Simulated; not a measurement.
# O2Sb4Ba4Mn4, r2SCAN: a self-consistent calculation at fixed positions

Program: an electronic-structure code (development build), plane waves with its own PAW datasets. The cell is strained, with displaced atoms. It was generated, and needn't be a real material.

## Input

Lengths are in Å, energies in eV and positions fractional. Keys for the starting density, mixing and convergence are left out.

```yaml
crystal:
  lattice:
    - [4.540544, 0.010281, 0.006194]
    - [-2.261368, 3.923625, 0.00671]
    - [0.026356, 0.048181, 19.619857]
  atoms:
    - { symbol: O, position: [0.315775, 0.67062, 0.750287] }
    - { symbol: O, position: [0.668715, 0.329868, 0.248919] }
    - { symbol: Sb, position: [0.329682, 0.666643, 0.386518] }
    - { symbol: Sb, position: [0.660859, 0.333299, 0.887048] }
    - { symbol: Sb, position: [0.353521, 0.686968, 0.110493] }
    - { symbol: Sb, position: [0.660554, 0.329711, 0.612013] }
    - { symbol: Ba, position: [0.995035, 0.006528, 0.249312] }
    - { symbol: Ba, position: [0.005647, 0.998887, 0.748034] }
    - { symbol: Ba, position: [0.994803, 0.979425, 0.000138] }
    - { symbol: Ba, position: [0.011924, 0.011788, 0.500347] }
    - { symbol: Mn, position: [0.34683, 0.676203, 0.649875] }
    - { symbol: Mn, position: [0.6654, 0.325097, 0.149821] }
    - { symbol: Mn, position: [0.319561, 0.660997, 0.848282] }
    - { symbol: Mn, position: [0.67327, 0.350037, 0.353152] }
kpoints:
  mp_grid: { grid: [5, 5, 1], shift: [0.0, 0.5, 0.5] }
magnetization:
  spin_polarized: false
scf:
  occupations: { method: fermi_dirac }
  lower_state_search: "off"
hamiltonian:
  pseudopotentials: { kind: paw }
  xc: r2scan
basis:
  ecutwfc: 500
```

## Result

- Free energy: -66609.3842 eV per cell, -4757.8132 eV per atom (its zero depends on the PAW datasets)
- Energy extrapolated to zero smearing: -66609.0291 eV per cell
- Valence electrons: 172
- k-points at the start of the run: 13
- Spin: not polarised

Electrons near each atom are the smooth valence density's integral over a sphere (radii in Å: O 0.95, Sb 1.40, Ba 1.40, Mn 1.40). The spheres may overlap, only waves up to 11 Å⁻¹ are summed, and the values aren't ionic charges.

| Atom | Electrons |
|---|---|
| O 1 | 5.70 |
| O 2 | 5.68 |
| Sb 3 | 13.25 |
| Sb 4 | 13.23 |
| Sb 5 | 13.24 |
| Sb 6 | 13.24 |
| Ba 7 | 7.45 |
| Ba 8 | 7.46 |
| Ba 9 | 7.39 |
| Ba 10 | 7.38 |
| Mn 11 | 14.45 |
| Mn 12 | 14.47 |
| Mn 13 | 14.50 |
| Mn 14 | 14.37 |

Long-wave Fourier components of the smooth valence density, as its integral over the cell times exp(-iG·r), in electrons:

| h k l | d, Å | Re | Im |
|---|---|---|---|
| 0 0 1 | 19.620 | -0.27 | 0.35 |
| 0 0 2 | 9.810 | -20.2 | -0.25 |
| 0 0 3 | 6.540 | 0.08 | -1.29 |
| 0 0 4 | 4.905 | -51.7 | -0.35 |
| 1 0 0 | 3.939 | -30.8 | 0.03 |
| 0 1 0 | 3.929 | -28.8 | 1.10 |
| 0 0 5 | 3.924 | 1.56 | -0.37 |
| 1 -1 0 | 3.924 | -30.7 | -1.31 |
| 1 0 1 | 3.866 | 19.0 | 0.51 |
| 1 0 -1 | 3.858 | -19.5 | 0.04 |
| 0 1 1 | 3.856 | -16.4 | 0.70 |
| 0 1 -1 | 3.849 | 18.7 | 0.98 |
| 1 -1 -1 | 3.848 | 15.8 | 0.28 |
| 1 -1 1 | 3.847 | -17.4 | -0.63 |

This state isn't known to be the ground state.
